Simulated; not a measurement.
# InSb2, PBE with spin-orbit coupling: a self-consistent calculation at fixed positions

Program: an electronic-structure code (development build), plane waves with its own PAW datasets. The cell is a known structure type with other elements put in, at an estimated volume. It was generated, and needn't be a real material.

## Input

Lengths are in Å, energies in eV and positions fractional. Keys for the starting density, mixing and convergence are left out.

```yaml
crystal:
  lattice:
    - [0.0, 3.345346, 3.345346]
    - [3.345346, 0.0, 3.345346]
    - [3.345346, 3.345346, 0.0]
  atoms:
    - { symbol: In, position: [0.0, 0.0, 0.0] }
    - { symbol: Sb, position: [0.25, 0.25, 0.25] }
    - { symbol: Sb, position: [0.75, 0.75, 0.75] }
kpoints:
  mp_grid: { grid: [5, 5, 5], shift: [0.0, 0.0, 0.0] }
magnetization:
  noncollinear: true
  spin_orbit: true
scf:
  occupations: { method: fermi_dirac, width: 0.1045 }
hamiltonian:
  pseudopotentials: { kind: paw_fr }
  xc: pbe
basis:
  ecutwfc: 420
```

## Result

- Free energy: -18571.9957 eV per cell, -6190.6652 eV per atom (its zero depends on the PAW datasets)
- Energy extrapolated to zero smearing: -18571.9726 eV per cell
- Valence electrons: 43
- k-points at the start of the run: 10
- Spin: spinor wavefunctions, with every site's spin moment under 0.01 μB

Electrons near each atom are the smooth valence density's integral over a sphere (radii in Å: In 1.40, Sb 1.40). The spheres may overlap, only waves up to 11 Å⁻¹ are summed, and the values aren't ionic charges.

| Atom | Electrons |
|---|---|
| In 1 | 11.69 |
| Sb 2 | 13.16 |
| Sb 3 | 13.16 |

Long-wave Fourier components of the smooth valence density, as its integral over the cell times exp(-iG·r), in electrons:

| h k l | d, Å | Re | Im |
|---|---|---|---|
| 0 1 0 | 3.863 | 9.13 | 0.00 |
| 1 0 0 | 3.863 | 9.13 | 0.00 |
| 0 0 1 | 3.863 | 9.13 | 0.00 |
| 1 1 1 | 3.863 | 9.13 | 0.00 |
| 0 1 1 | 3.345 | -11.1 | 0.00 |
| 1 0 1 | 3.345 | -11.1 | 0.00 |
| 1 1 0 | 3.345 | -11.1 | 0.00 |
| 0 1 -1 | 2.365 | 20.0 | 0.00 |
| 1 0 -1 | 2.365 | 20.0 | 0.00 |
| 1 -1 0 | 2.365 | 20.0 | 0.00 |
| 1 2 1 | 2.365 | 20.0 | 0.00 |
| 2 1 1 | 2.365 | 20.0 | 0.00 |
| 1 1 2 | 2.365 | 20.0 | 0.00 |
| 0 2 1 | 2.017 | 4.72 | 0.00 |

This state isn't known to be the ground state.
